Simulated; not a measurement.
# O6Ba2MoMn, a composed functional +U: a self-consistent calculation at fixed positions

Program: an electronic-structure code (development build), plane waves with its own PAW datasets. The cell is a slab in vacuum. It was generated, and needn't be a real material.

## Input

Lengths are in Å, energies in eV and positions fractional. Keys for the starting density, mixing and convergence are left out.

```yaml
crystal:
  lattice:
    - [5.776471, 0.0, 0.0]
    - [2.90889, 5.034997, 0.0]
    - [0.0, 0.0, 13.86717]
  atoms:
    - { symbol: O, position: [0.93721, 0.475169, 0.218436] }
    - { symbol: O, position: [0.460667, 0.955786, 0.219549] }
    - { symbol: O, position: [0.295881, 0.764074, 0.04102] }
    - { symbol: O, position: [0.791744, 0.289983, 0.039334] }
    - { symbol: O, position: [0.315238, 0.300814, 0.041455] }
    - { symbol: O, position: [0.930601, 0.954096, 0.221552] }
    - { symbol: Ba, position: [0.454697, 0.466209, 0.217678] }
    - { symbol: Ba, position: [0.788603, 0.803531, 0.045361] }
    - { symbol: Mo, position: [0.791445, 0.754474, 0.297786] }
    - { symbol: Mn, position: [0.094664, 0.154603, 0.12686] }
kpoints:
  mp_grid: { grid: [4, 4, 1], shift: [0.0, 0.5, 0.0] }
magnetization:
  spin_polarized: false
scf:
  occupations: { method: gaussian, width: 0.134 }
  lower_state_search: "off"
hamiltonian:
  pseudopotentials: { kind: paw }
  xc:
    exchange: { pbe: { weight: 1.0, kappa: 0.671, mu: 0.1651 } }
    correlation: lda
  hubbard:
    projectors: all-electron-ortho-atomic
    sites: [{ species: Mn, l: d, u_eff: 1.66 }]
basis:
  ecutwfc: 420
```

## Result

- Free energy: -24202.5613 eV per cell, -2420.2561 eV per atom (its zero depends on the PAW datasets)
- Energy extrapolated to zero smearing: -24202.4924 eV per cell
- Valence electrons: 85
- k-points at the start of the run: 8
- Spin: not polarised

Electrons near each atom are the smooth valence density's integral over a sphere (radii in Å: O 0.95, Ba 1.40, Mo 1.40, Mn 1.40). The spheres may overlap, only waves up to 11 Å⁻¹ are summed, and the values aren't ionic charges.

| Atom | Electrons |
|---|---|
| O 1 | 5.75 |
| O 2 | 5.59 |
| O 3 | 5.39 |
| O 4 | 5.45 |
| O 5 | 5.40 |
| O 6 | 5.59 |
| Ba 7 | 7.37 |
| Ba 8 | 7.34 |
| Mo 9 | 13.08 |
| Mn 10 | 14.39 |

Eigenvalues of the Hubbard occupation matrices (for one spin):

- Mn 10 3d: 0.37 0.39 0.52 0.67 0.79

Long-wave Fourier components of the smooth valence density, as its integral over the cell times exp(-iG·r), in electrons:

| h k l | d, Å | Re | Im |
|---|---|---|---|
| 0 0 1 | 13.867 | 38.0 | -57.1 |
| 0 0 2 | 6.934 | -11.7 | -29.2 |
| 0 1 0 | 5.035 | 5.96 | 2.17 |
| 1 1 0 | 5.019 | -9.45 | -6.27 |
| 1 0 0 | 5.002 | 11.1 | 5.62 |
| 0 1 1 | 4.733 | 7.96 | -14.1 |
| 0 1 -1 | 4.733 | -0.17 | -5.07 |
| 1 1 1 | 4.720 | -0.61 | 2.29 |
| 1 1 -1 | 4.720 | 8.28 | -16.8 |
| 1 0 1 | 4.705 | 11.6 | -15.7 |
| 1 0 -1 | 4.705 | -1.24 | 1.71 |
| 0 0 3 | 4.622 | 2.59 | 0.88 |
| 0 1 2 | 4.074 | -15.4 | -14.6 |
| 0 1 -2 | 4.074 | 13.5 | -2.87 |

This state isn't known to be the ground state.
